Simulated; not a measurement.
# Sr2MoMgBr6, PBE: a self-consistent calculation at fixed positions

Program: an electronic-structure code (development build), plane waves with its own PAW datasets. The cell is a known structure type with other elements put in, then strained and with its atoms displaced. It was generated, and needn't be a real material.

## Input

Lengths are in Å, energies in eV and positions fractional. Keys for the starting density, mixing and convergence are left out.

```yaml
crystal:
  lattice:
    - [0.066568, 7.161305, 0.075107]
    - [7.22072, 0.066095, 0.009037]
    - [3.634724, 3.559425, -5.022252]
  atoms:
    - { symbol: Sr, position: [0.216831, 0.754408, 0.512488] }
    - { symbol: Sr, position: [0.781407, 0.253661, 0.465503] }
    - { symbol: Mo, position: [0.001564, 0.00805, 0.986835] }
    - { symbol: Mg, position: [0.498431, 0.505204, 0.002203] }
    - { symbol: Br, position: [0.25432, 0.24487, 0.484577] }
    - { symbol: Br, position: [0.774026, 0.786427, 0.478902] }
    - { symbol: Br, position: [0.208379, 0.257826, 0.026105] }
    - { symbol: Br, position: [0.784692, 0.717321, 0.992541] }
    - { symbol: Br, position: [0.272683, 0.789008, 0.987903] }
    - { symbol: Br, position: [0.720372, 0.208306, 0.030997] }
kpoints:
  mp_grid: { grid: [3, 3, 4], shift: [0.0, 0.5, 0.5] }
magnetization:
  spin_polarized: false
scf:
  occupations: { method: fermi_dirac }
  lower_state_search: "off"
hamiltonian:
  pseudopotentials: { kind: paw }
  xc: pbe
basis:
  ecutwfc: 420
```

## Result

- Free energy: -30675.7980 eV per cell, -3067.5798 eV per atom (its zero depends on the PAW datasets)
- Energy extrapolated to zero smearing: -30675.7338 eV per cell
- Valence electrons: 86
- k-points at the start of the run: 18
- Spin: not polarised

Electrons near each atom are the smooth valence density's integral over a sphere (radii in Å: Sr 1.40, Mo 1.40, Mg 1.40, Br 1.40). The spheres may overlap, only waves up to 11 Å⁻¹ are summed, and the values aren't ionic charges.

| Atom | Electrons |
|---|---|
| Sr 1 | 7.92 |
| Sr 2 | 7.93 |
| Mo 3 | 12.98 |
| Mg 4 | 9.13 |
| Br 5 | 6.24 |
| Br 6 | 6.23 |
| Br 7 | 6.22 |
| Br 8 | 6.22 |
| Br 9 | 6.24 |
| Br 10 | 6.26 |

Long-wave Fourier components of the smooth valence density, as its integral over the cell times exp(-iG·r), in electrons:

| h k l | d, Å | Re | Im |
|---|---|---|---|
| 1 0 0 | 5.905 | 7.76 | -0.22 |
| 0 1 0 | 5.886 | 6.01 | -0.57 |
| 0 1 1 | 5.871 | -1.78 | 0.55 |
| 1 0 1 | 5.788 | 2.86 | 0.80 |
| 1 1 1 | 5.131 | 15.5 | -2.26 |
| 0 0 1 | 5.064 | 16.0 | -2.58 |
| 1 -1 0 | 5.037 | 15.5 | -0.19 |
| 1 1 0 | 3.635 | 19.7 | -0.08 |
| 0 2 1 | 3.610 | 20.9 | -1.57 |
| 1 -1 -1 | 3.595 | 18.7 | -0.10 |
| 2 0 1 | 3.580 | 20.3 | 1.25 |
| 1 1 2 | 3.574 | 20.0 | 1.07 |
| 1 -1 1 | 3.548 | 19.8 | 1.04 |
| 1 2 1 | 3.103 | 7.16 | 0.03 |

This state isn't known to be the ground state.
